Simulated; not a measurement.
# TmCo2As2, r2SCAN: a self-consistent calculation at fixed positions

Program: an electronic-structure code (development build), plane waves with its own PAW datasets. The cell is a known structure type with other elements put in, then strained and with its atoms displaced. It was generated, and needn't be a real material.

## Input

Lengths are in Å, energies in eV and positions fractional. Keys for the starting density, mixing and convergence are left out.

```yaml
crystal:
  lattice:
    - [-0.044029, 3.758239, -0.013903]
    - [3.731074, -0.044029, 0.075689]
    - [1.726054, 1.878683, -5.840702]
  atoms:
    - { symbol: Tm, position: [0.00464, 0.96437, 0.028612] }
    - { symbol: Co, position: [0.334498, 0.774331, 0.494579] }
    - { symbol: Co, position: [0.742891, 0.225315, 0.517593] }
    - { symbol: As, position: [0.306592, 0.356072, 0.332584] }
    - { symbol: As, position: [0.587792, 0.65726, 0.746068] }
kpoints:
  mp_grid: { grid: [5, 5, 3], shift: [0.0, 0.5, 0.0] }
magnetization:
  spin_polarized: false
scf:
  occupations: { method: gaussian, width: 0.2629 }
  lower_state_search: standard
hamiltonian:
  pseudopotentials: { kind: paw }
  xc: r2scan
basis:
  ecutwfc: 500
```

## Result

- Free energy: -32915.6821 eV per cell, -6583.1364 eV per atom (its zero depends on the PAW datasets)
- Energy extrapolated to zero smearing: -32915.4997 eV per cell
- Valence electrons: 87
- k-points at the start of the run: 38
- Spin: not polarised

Electrons near each atom are the smooth valence density's integral over a sphere (radii in Å: Tm 1.40, Co 1.39, As 1.40). The spheres may overlap, only waves up to 11 Å⁻¹ are summed, and the values aren't ionic charges.

| Atom | Electrons |
|---|---|
| Tm 1 | 20.85 |
| Co 2 | 17.71 |
| Co 3 | 17.51 |
| As 4 | 15.04 |
| As 5 | 14.70 |

Long-wave Fourier components of the smooth valence density, as its integral over the cell times exp(-iG·r), in electrons:

| h k l | d, Å | Re | Im |
|---|---|---|---|
| 0 0 1 | 5.868 | -18.1 | -0.69 |
| 0 1 0 | 3.595 | 8.00 | 4.45 |
| 1 0 1 | 3.585 | 9.76 | -6.34 |
| 1 0 0 | 3.572 | -3.75 | -3.26 |
| 0 1 1 | 3.513 | 1.60 | 4.78 |
| 0 0 2 | 2.934 | 24.2 | 0.77 |
| 0 1 -1 | 2.755 | 25.8 | 9.35 |
| 1 0 2 | 2.719 | 28.0 | -7.45 |
| 1 0 -1 | 2.701 | 37.2 | 9.85 |
| 1 -1 0 | 2.678 | 8.69 | 8.89 |
| 0 1 2 | 2.646 | 29.2 | -10.6 |
| 1 1 1 | 2.616 | 11.8 | 7.10 |
| 1 -1 1 | 2.468 | 28.6 | -12.9 |
| 1 1 0 | 2.411 | 28.7 | -3.42 |

This state isn't known to be the ground state.
